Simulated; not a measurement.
# Gd2Os4, PBE: a self-consistent calculation at fixed positions

Program: an electronic-structure code (development build), plane waves with its own PAW datasets. The cell is a known structure type with other elements put in, then strained and with its atoms displaced. It was generated, and needn't be a real material.

## Input

Lengths are in Å, energies in eV and positions fractional. Keys for the starting density, mixing and convergence are left out.

```yaml
crystal:
  lattice:
    - [0.025224, 3.740875, 3.766353]
    - [3.798725, 0.004703, 3.786875]
    - [3.799201, 3.761873, 0.004226]
  atoms:
    - { symbol: Gd, position: [0.99541, 0.994902, 0.007588] }
    - { symbol: Gd, position: [0.247597, 0.243634, 0.253614] }
    - { symbol: Os, position: [0.627017, 0.622447, 0.627439] }
    - { symbol: Os, position: [0.12923, 0.633462, 0.614992] }
    - { symbol: Os, position: [0.628156, 0.624902, 0.119182] }
    - { symbol: Os, position: [0.623643, 0.12654, 0.628266] }
kpoints:
  mp_grid: { grid: [4, 4, 4], shift: [0.0, 0.5, 0.5] }
magnetization:
  spin_polarized: false
scf:
  occupations: { method: fermi_dirac }
  lower_state_search: "off"
hamiltonian:
  pseudopotentials: { kind: paw }
  xc: pbe
basis:
  ecutwfc: 420
```

## Result

- Free energy: -64190.0397 eV per cell, -10698.3399 eV per atom (its zero depends on the PAW datasets)
- Energy extrapolated to zero smearing: -64189.3167 eV per cell
- Valence electrons: 100
- k-points at the start of the run: 32
- Spin: not polarised

Electrons near each atom are the smooth valence density's integral over a sphere (radii in Å: Gd 1.40, Os 1.40). The spheres may overlap, only waves up to 11 Å⁻¹ are summed, and the values aren't ionic charges.

| Atom | Electrons |
|---|---|
| Gd 1 | 16.01 |
| Gd 2 | 16.01 |
| Os 3 | 14.99 |
| Os 4 | 15.01 |
| Os 5 | 15.00 |
| Os 6 | 14.99 |

Long-wave Fourier components of the smooth valence density, as its integral over the cell times exp(-iG·r), in electrons:

| h k l | d, Å | Re | Im |
|---|---|---|---|
| 1 1 1 | 4.366 | -4.01 | -3.23 |
| 0 0 1 | 4.360 | -3.72 | 2.90 |
| 0 1 0 | 4.359 | -2.70 | 4.15 |
| 1 0 0 | 4.327 | -3.29 | 3.84 |
| 0 1 1 | 3.786 | 0.04 | -0.42 |
| 1 1 0 | 3.774 | 0.72 | 0.03 |
| 1 0 1 | 3.749 | -1.03 | -0.15 |
| 1 2 1 | 2.682 | 18.7 | 0.92 |
| 1 1 2 | 2.673 | 18.7 | -0.42 |
| 0 1 -1 | 2.666 | 18.6 | 0.89 |
| 1 0 -1 | 2.664 | 18.7 | 2.50 |
| 1 -1 0 | 2.655 | 18.6 | -1.00 |
| 2 1 1 | 2.654 | 18.6 | 1.26 |
| 1 2 2 | 2.288 | 17.3 | -17.0 |

This state isn't known to be the ground state.
